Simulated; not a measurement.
# Hg4O4, PBE: a self-consistent calculation at fixed positions

Program: an electronic-structure code (development build), plane waves with its own PAW datasets. The cell is disordered. It was generated, and needn't be a real material.

## Input

Lengths are in Å, energies in eV and positions fractional. Keys for the starting density, mixing and convergence are left out.

```yaml
crystal:
  lattice:
    - [4.996517, -1.300899, 0.615365]
    - [0.044294, 5.270637, 0.708682]
    - [0.422202, 0.516309, 5.724937]
  atoms:
    - { symbol: Hg, position: [0.954606, 0.984148, 0.349772] }
    - { symbol: Hg, position: [0.535409, 0.996315, 0.034188] }
    - { symbol: Hg, position: [0.198846, 0.512304, 0.456948] }
    - { symbol: Hg, position: [0.866165, 0.544915, 0.059841] }
    - { symbol: O, position: [0.438174, 0.140449, 0.432162] }
    - { symbol: O, position: [0.496565, 0.806265, 0.665074] }
    - { symbol: O, position: [0.079928, 0.171612, 0.880297] }
    - { symbol: O, position: [0.552335, 0.422815, 0.709746] }
kpoints:
  mp_grid: { grid: [4, 4, 4], shift: [0.5, 0.0, 0.0] }
magnetization:
  spin_polarized: false
scf:
  occupations: { method: fermi_dirac }
  lower_state_search: "off"
hamiltonian:
  pseudopotentials: { kind: paw }
  xc: pbe
basis:
  ecutwfc: 420
```

## Result

- Free energy: -57508.9854 eV per cell, -7188.6232 eV per atom (its zero depends on the PAW datasets)
- Energy extrapolated to zero smearing: -57508.9189 eV per cell
- Valence electrons: 104
- k-points at the start of the run: 32
- Spin: not polarised

Electrons near each atom are the smooth valence density's integral over a sphere (radii in Å: Hg 1.40, O 0.95). The spheres may overlap, only waves up to 11 Å⁻¹ are summed, and the values aren't ionic charges.

| Atom | Electrons |
|---|---|
| Hg 1 | 18.34 |
| Hg 2 | 18.34 |
| Hg 3 | 18.36 |
| Hg 4 | 18.35 |
| O 5 | 5.28 |
| O 6 | 5.24 |
| O 7 | 5.29 |
| O 8 | 5.24 |

Long-wave Fourier components of the smooth valence density, as its integral over the cell times exp(-iG·r), in electrons:

| h k l | d, Å | Re | Im |
|---|---|---|---|
| 0 0 1 | 5.474 | 0.96 | -16.7 |
| 0 1 0 | 4.991 | 3.68 | 1.47 |
| 1 0 0 | 4.936 | 5.24 | 1.88 |
| 0 1 1 | 4.311 | 9.16 | -8.00 |
| 1 0 1 | 4.165 | -3.05 | 7.18 |
| 1 -1 0 | 4.111 | -7.90 | 5.70 |
| 1 -1 -1 | 3.341 | -14.3 | -17.5 |
| 1 0 -1 | 3.312 | -9.16 | 37.5 |
| 0 1 -1 | 3.275 | 2.79 | 8.14 |
| 1 -1 1 | 3.236 | -18.7 | -15.9 |
| 1 1 1 | 3.161 | -11.1 | -19.5 |
| 1 1 0 | 3.113 | -15.7 | 7.07 |
| 0 0 2 | 2.737 | 22.5 | 5.91 |
| 0 1 2 | 2.730 | 2.37 | 12.5 |

This state isn't known to be the ground state.
